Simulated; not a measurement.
# Eu2, PBE +U: a self-consistent calculation at fixed positions

Program: an electronic-structure code (development build), plane waves with its own PAW datasets. The cell is a known structure type with other elements put in, at an estimated volume. It was generated, and needn't be a real material.

## Input

Lengths are in Å, energies in eV and positions fractional. Keys for the starting density, mixing and convergence are left out.

```yaml
crystal:
  lattice:
    - [2.989534, 5.979068, 2.989534]
    - [2.989534, 0.0, 2.989534]
    - [-2.989534, 0.0, 2.989534]
  atoms:
    - { symbol: Eu, position: [0.0, 0.0, 0.0], spin: 7.0 }
    - { symbol: Eu, position: [0.5, 0.0, 0.5], spin: 7.0 }
kpoints:
  mp_grid: { grid: [3, 5, 4], shift: [0.5, 0.5, 0.5] }
magnetization:
  spin_polarized: true
scf:
  occupations: { method: fermi_dirac, width: 0.0182 }
hamiltonian:
  pseudopotentials: { kind: paw }
  xc: pbe
  hubbard:
    sites: [{ species: Eu, l: f, u_eff: 7.07 }]
    projectors: all-electron-ortho-atomic
basis:
  ecutwfc: 420
```

## Result

- Free energy: -17532.5433 eV per cell, -8766.2716 eV per atom (its zero depends on the PAW datasets)
- Energy extrapolated to zero smearing: -17532.5416 eV per cell
- Valence electrons: 34
- k-points at the start of the run: 16
- Spin: collinear
- Total spin moment of the cell: about 15.1 μB

Electrons near each atom are the smooth valence density's integral over a sphere (radii in Å: Eu 1.40). The spheres may overlap, only waves up to 11 Å⁻¹ are summed, and the values aren't ionic charges. The spin moments are the program's own, from other spheres that don't overlap.

| Atom | Electrons | Spin moment, μB |
|---|---|---|
| Eu 1 | 14.77 | 7.27 |
| Eu 2 | 14.77 | 7.27 |

Long-wave Fourier components of the smooth valence density, as its integral over the cell times exp(-iG·r), in electrons:

| h k l | d, Å | Re | Im |
|---|---|---|---|
| 2 1 0 | 3.452 | 21.7 | 0.00 |
| 0 1 0 | 3.452 | 21.7 | 0.00 |
| 1 0 1 | 3.452 | 21.7 | 0.00 |
| 1 0 -1 | 3.452 | 21.7 | 0.00 |
| 1 1 1 | 2.990 | 19.5 | 0.00 |
| 1 1 -1 | 2.990 | 19.5 | 0.00 |
| 2 0 0 | 2.990 | 19.5 | 0.00 |
| 0 0 2 | 2.114 | 13.4 | 0.00 |
| 1 -1 1 | 2.114 | 13.3 | 0.00 |
| 1 -1 -1 | 2.114 | 13.3 | 0.00 |
| 2 2 0 | 2.114 | 13.4 | 0.00 |
| 3 1 -1 | 2.114 | 13.3 | 0.00 |
| 3 1 1 | 2.114 | 13.3 | 0.00 |
| 2 1 -2 | 1.803 | 10.1 | 0.00 |

This state isn't known to be the ground state.
